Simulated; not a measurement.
# I6Tl2Pb2, PBE: a self-consistent calculation at fixed positions

Program: an electronic-structure code (development build), plane waves with its own PAW datasets. The cell matches entry 7221381 of the Crystallography Open Database, at 0.996 times its volume per atom.

## Input

Lengths are in Å, energies in eV and positions fractional. Keys for the starting density, mixing and convergence are left out.

```yaml
crystal:
  lattice:
    - [4.619207, 0.0, 0.0]
    - [2.309604, -7.433178, 0.0]
    - [0.0, 0.0, -11.842149]
  atoms:
    - { symbol: I, position: [0.9224, 0.1552, 0.75] }
    - { symbol: I, position: [0.0776, 0.8448, 0.25] }
    - { symbol: Tl, position: [0.2489, 0.5022, 0.75] }
    - { symbol: Tl, position: [0.7511, 0.4978, 0.25] }
    - { symbol: I, position: [0.6436, 0.7128, 0.9435] }
    - { symbol: I, position: [0.3564, 0.2872, 0.4435] }
    - { symbol: I, position: [0.3564, 0.2872, 0.0565] }
    - { symbol: I, position: [0.6436, 0.7128, 0.5565] }
    - { symbol: Pb, position: [0.0, 0.0, 0.0] }
    - { symbol: Pb, position: [0.0, 0.0, 0.5] }
kpoints:
  mp_grid: { grid: [4, 3, 2], shift: [0.5, 0.5, 0.5] }
magnetization:
  spin_polarized: false
scf:
  occupations: { method: gaussian, width: 0.0139 }
  lower_state_search: "off"
hamiltonian:
  pseudopotentials: { kind: paw }
  xc: pbe
total_charge: 1
basis:
  ecutwfc: 420
```

## Result

- Free energy: -91790.2115 eV per cell, -9179.0211 eV per atom (its zero depends on the PAW datasets)
- Energy extrapolated to zero smearing: -91790.2111 eV per cell
- Valence electrons: 155
- k-points at the start of the run: 6
- Spin: not polarised

Electrons near each atom are the smooth valence density's integral over a sphere (radii in Å: I 1.40, Tl 1.40, Pb 1.40). The spheres may overlap, only waves up to 11 Å⁻¹ are summed, and the values aren't ionic charges.

| Atom | Electrons |
|---|---|
| I 1 | 15.04 |
| I 2 | 15.04 |
| Tl 3 | 11.09 |
| Tl 4 | 11.09 |
| I 5 | 15.03 |
| I 6 | 15.03 |
| I 7 | 15.03 |
| I 8 | 15.03 |
| Pb 9 | 11.79 |
| Pb 10 | 11.79 |

Long-wave Fourier components of the smooth valence density, as its integral over the cell times exp(-iG·r), in electrons:

| h k l | d, Å | Re | Im |
|---|---|---|---|
| 0 1 0 | 7.433 | 4.67 | 0.00 |
| 0 1 1 | 6.296 | 4.20 | 0.00 |
| 0 1 -1 | 6.296 | -4.20 | 0.00 |
| 0 0 2 | 5.921 | 16.5 | 0.00 |
| 0 1 2 | 4.631 | 15.2 | 0.00 |
| 0 1 -2 | 4.631 | 15.2 | 0.00 |
| 1 1 0 | 4.411 | 10.6 | 0.00 |
| 1 0 0 | 4.411 | 10.6 | 0.00 |
| 1 0 1 | 4.134 | -7.65 | 0.00 |
| 1 0 -1 | 4.134 | 7.65 | 0.00 |
| 1 1 1 | 4.134 | 7.65 | 0.00 |
| 1 1 -1 | 4.134 | -7.65 | 0.00 |
| 0 2 0 | 3.717 | -16.7 | 0.00 |
| 0 2 1 | 3.546 | 29.0 | 0.00 |

This state isn't known to be the ground state.
